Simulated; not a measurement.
# GaMn3O, HSE06: a self-consistent calculation at fixed positions

Program: an electronic-structure code (development build), plane waves with its own PAW datasets. The cell is a known structure type with other elements put in, at an estimated volume. It was generated, and needn't be a real material.

## Input

Lengths are in Å, energies in eV and positions fractional. Keys for the starting density, mixing and convergence are left out.

```yaml
crystal:
  lattice:
    - [3.84765681, 0.0, 0.0]
    - [0.0, 3.84765681, 0.0]
    - [0.0, 0.0, 3.84765681]
  atoms:
    - { symbol: Ga, position: [0.0, 0.0, 0.0] }
    - { symbol: Mn, position: [0.0, 0.5, 0.5], spin: 4.5 }
    - { symbol: Mn, position: [0.5, 0.0, 0.5], spin: 4.5 }
    - { symbol: Mn, position: [0.5, 0.5, 0.0], spin: 4.5 }
    - { symbol: O, position: [0.5, 0.5, 0.5] }
kpoints:
  mp_grid: { grid: [5, 5, 5], shift: [0, 0, 0] }
magnetization:
  spin_polarized: true
scf:
  occupations: { method: fermi_dirac, width: 0.1464 }
hamiltonian:
  pseudopotentials: { kind: paw }
  xc: hse06
basis:
  ecutwfc: 420
```

## Result

- Free energy: -16043.6845 eV per cell, -3208.7369 eV per atom (its zero depends on the PAW datasets)
- Energy extrapolated to zero smearing: -16043.6272 eV per cell
- Valence electrons: 64
- k-points at the start of the run: 10
- Spin: collinear
- Total spin moment of the cell: about 3.4 μB

Electrons near each atom are the smooth valence density's integral over a sphere (radii in Å: Ga 1.40, Mn 1.40, O 0.95). The spheres may overlap, only waves up to 11 Å⁻¹ are summed, and the values aren't ionic charges. The spin moments are the program's own, from other spheres that don't overlap.

| Atom | Electrons | Spin moment, μB |
|---|---|---|
| Ga 1 | 12.46 | -0.07 |
| Mn 2 | 14.99 | -3.36 |
| Mn 3 | 15.02 | 3.24 |
| Mn 4 | 15.02 | 3.24 |
| O 5 | 5.99 | 0.02 |

Long-wave Fourier components of the smooth valence density, as its integral over the cell times exp(-iG·r), in electrons:

| h k l | d, Å | Re | Im |
|---|---|---|---|
| 0 0 1 | 3.848 | -6.32 | 0.00 |
| 0 1 0 | 3.848 | -6.32 | 0.00 |
| 1 0 0 | 3.848 | -6.37 | 0.00 |
| 0 1 1 | 2.721 | 2.88 | 0.00 |
| 0 1 -1 | 2.721 | 2.88 | 0.00 |
| 1 0 1 | 2.721 | 2.91 | 0.00 |
| 1 0 -1 | 2.721 | 2.91 | 0.00 |
| 1 1 0 | 2.721 | 2.91 | 0.00 |
| 1 -1 0 | 2.721 | 2.91 | 0.00 |
| 1 1 1 | 2.221 | 29.0 | 0.00 |
| 1 1 -1 | 2.221 | 29.0 | 0.00 |
| 1 -1 1 | 2.221 | 29.0 | 0.00 |
| 1 -1 -1 | 2.221 | 29.0 | 0.00 |
| 0 0 2 | 1.924 | 31.3 | 0.00 |

This state isn't known to be the ground state.
